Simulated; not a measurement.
# Te2Cu2, a composed functional: a self-consistent calculation at fixed positions

Program: an electronic-structure code (development build), plane waves with its own PAW datasets. The cell is a known structure type with other elements put in, at an estimated volume. It was generated, and needn't be a real material.

## Input

Lengths are in Å, energies in eV and positions fractional. Keys for the starting density, mixing and convergence are left out.

```yaml
crystal:
  lattice:
    - [4.095447, 0.0, 0.0]
    - [-2.047723, 3.546764, 0.0]
    - [0.0, 0.0, 5.619703]
  atoms:
    - { symbol: Te, position: [0.3333, 0.6667, 0.25] }
    - { symbol: Te, position: [0.6666, 0.3333, 0.75] }
    - { symbol: Cu, position: [0.0, 0.0, 0.0], spin: 1.0 }
    - { symbol: Cu, position: [0.0, 0.0, 0.5], spin: 1.0 }
kpoints:
  mp_grid: { grid: [5, 5, 3], shift: [0, 0, 0] }
magnetization:
  spin_polarized: true
scf:
  occupations: { method: fermi_dirac, width: 0.0241 }
hamiltonian:
  pseudopotentials: { kind: paw }
  xc:
    exchange: hjs_pbesol
    correlation: pbesol
    exx: { coeff: 0.286, omega: 0.156 }
basis:
  ecutwfc: 420
```

## Result

- Free energy: -27060.8708 eV per cell, -6765.2177 eV per atom (its zero depends on the PAW datasets)
- Energy extrapolated to zero smearing: -27060.8701 eV per cell
- Valence electrons: 70
- k-points at the start of the run: 18
- Spin: collinear
- Total spin moment of the cell: about -0.8 μB

Electrons near each atom are the smooth valence density's integral over a sphere (radii in Å: Te 1.40, Cu 1.40). The spheres may overlap, only waves up to 11 Å⁻¹ are summed, and the values aren't ionic charges. The spin moments are the program's own, from other spheres that don't overlap.

| Atom | Electrons | Spin moment, μB |
|---|---|---|
| Te 1 | 14.05 | -0.18 |
| Te 2 | 14.05 | -0.18 |
| Cu 3 | 18.53 | -0.08 |
| Cu 4 | 18.53 | -0.08 |

Long-wave Fourier components of the smooth valence density, as the integral over the cell of the density times exp(-iG·r), in electrons:

| h k l | d, Å | Re | Im |
|---|---|---|---|
| 0 1 0 | 3.547 | 20.5 | 0.00 |
| 1 0 0 | 3.547 | 20.5 | 0.00 |
| 1 -1 0 | 3.547 | 20.5 | 0.00 |
| 0 1 1 | 2.999 | 16.2 | 0.00 |
| 0 1 -1 | 2.999 | -16.2 | 0.00 |
| 1 0 1 | 2.999 | -16.2 | -0.01 |
| 1 0 -1 | 2.999 | 16.2 | 0.01 |
| 1 -1 1 | 2.999 | 16.2 | 0.01 |
| 1 -1 -1 | 2.999 | -16.2 | -0.01 |
| 0 0 2 | 2.810 | 10.7 | 0.00 |
| 0 1 2 | 2.202 | 31.3 | 0.00 |
| 0 1 -2 | 2.202 | 31.3 | 0.00 |
| 1 0 2 | 2.202 | 31.3 | 0.00 |
| 1 0 -2 | 2.202 | 31.3 | 0.00 |

This state isn't known to be the ground state.
